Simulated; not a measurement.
# K2Pt2Te6, PBE: a self-consistent calculation at fixed positions

Program: an electronic-structure code (development build), plane waves with its own PAW datasets. The cell is a known structure type with other elements put in, at an estimated volume. It was generated, and needn't be a real material.

## Input

Lengths are in Å, energies in eV and positions fractional. Keys for the starting density, mixing and convergence are left out.

```yaml
crystal:
  lattice:
    - [-3.581401, 3.581401, 4.798994]
    - [3.581401, -3.581401, 4.798994]
    - [3.581401, 3.581401, -4.798994]
  atoms:
    - { symbol: K, position: [0.25, 0.25, 0.0] }
    - { symbol: K, position: [0.75, 0.75, 0.0] }
    - { symbol: Pt, position: [0.5, 0.0, 0.5] }
    - { symbol: Pt, position: [0.0, 0.5, 0.5] }
    - { symbol: Te, position: [0.75, 0.25, 0.5] }
    - { symbol: Te, position: [0.25, 0.75, 0.5] }
    - { symbol: Te, position: [0.723, 0.223, 0.946] }
    - { symbol: Te, position: [0.223, 0.277, 0.5] }
    - { symbol: Te, position: [0.277, 0.777, 0.054] }
    - { symbol: Te, position: [0.777, 0.723, 0.5] }
kpoints:
  mp_grid: { grid: [3, 3, 4], shift: [0.5, 0.5, 0.0] }
magnetization:
  spin_polarized: false
scf:
  occupations: { method: fermi_dirac }
  lower_state_search: "off"
hamiltonian:
  pseudopotentials: { kind: paw }
  xc: pbe
basis:
  ecutwfc: 420
```

## Result

- Free energy: -69994.3560 eV per cell, -6999.4356 eV per atom (its zero depends on the PAW datasets)
- Energy extrapolated to zero smearing: -69994.2537 eV per cell
- Valence electrons: 150
- k-points at the start of the run: 14
- Spin: not polarised

Electrons near each atom are the smooth valence density's integral over a sphere (radii in Å: K 1.40, Pt 1.40, Te 1.40). The spheres may overlap, only waves up to 11 Å⁻¹ are summed, and the values aren't ionic charges.

| Atom | Electrons |
|---|---|
| K 1 | 7.90 |
| K 2 | 7.90 |
| Pt 3 | 17.99 |
| Pt 4 | 17.99 |
| Te 5 | 14.43 |
| Te 6 | 14.43 |
| Te 7 | 14.43 |
| Te 8 | 14.44 |
| Te 9 | 14.43 |
| Te 10 | 14.44 |

Long-wave Fourier components of the smooth valence density, as its integral over the cell times exp(-iG·r), in electrons:

| h k l | d, Å | Re | Im |
|---|---|---|---|
| 0 0 1 | 5.065 | -42.9 | 0.00 |
| 1 -1 0 | 5.065 | -42.9 | 0.00 |
| 1 1 -1 | 4.799 | 40.7 | 0.00 |
| 1 -1 1 | 3.581 | 17.4 | 0.00 |
| 1 -1 -1 | 3.581 | 17.4 | 0.00 |
| 0 2 -1 | 3.484 | -15.9 | 0.00 |
| 1 1 0 | 3.484 | -15.9 | 0.00 |
| 1 1 -2 | 3.484 | -15.9 | 0.00 |
| 2 0 -1 | 3.484 | -15.9 | 0.00 |
| 0 1 1 | 3.038 | 12.5 | 0.00 |
| 0 1 -2 | 3.038 | -12.5 | 0.00 |
| 1 0 1 | 3.038 | -12.5 | 0.00 |
| 1 0 -2 | 3.038 | 12.5 | 0.00 |
| 1 -2 0 | 3.038 | -12.5 | 0.00 |

This state isn't known to be the ground state.
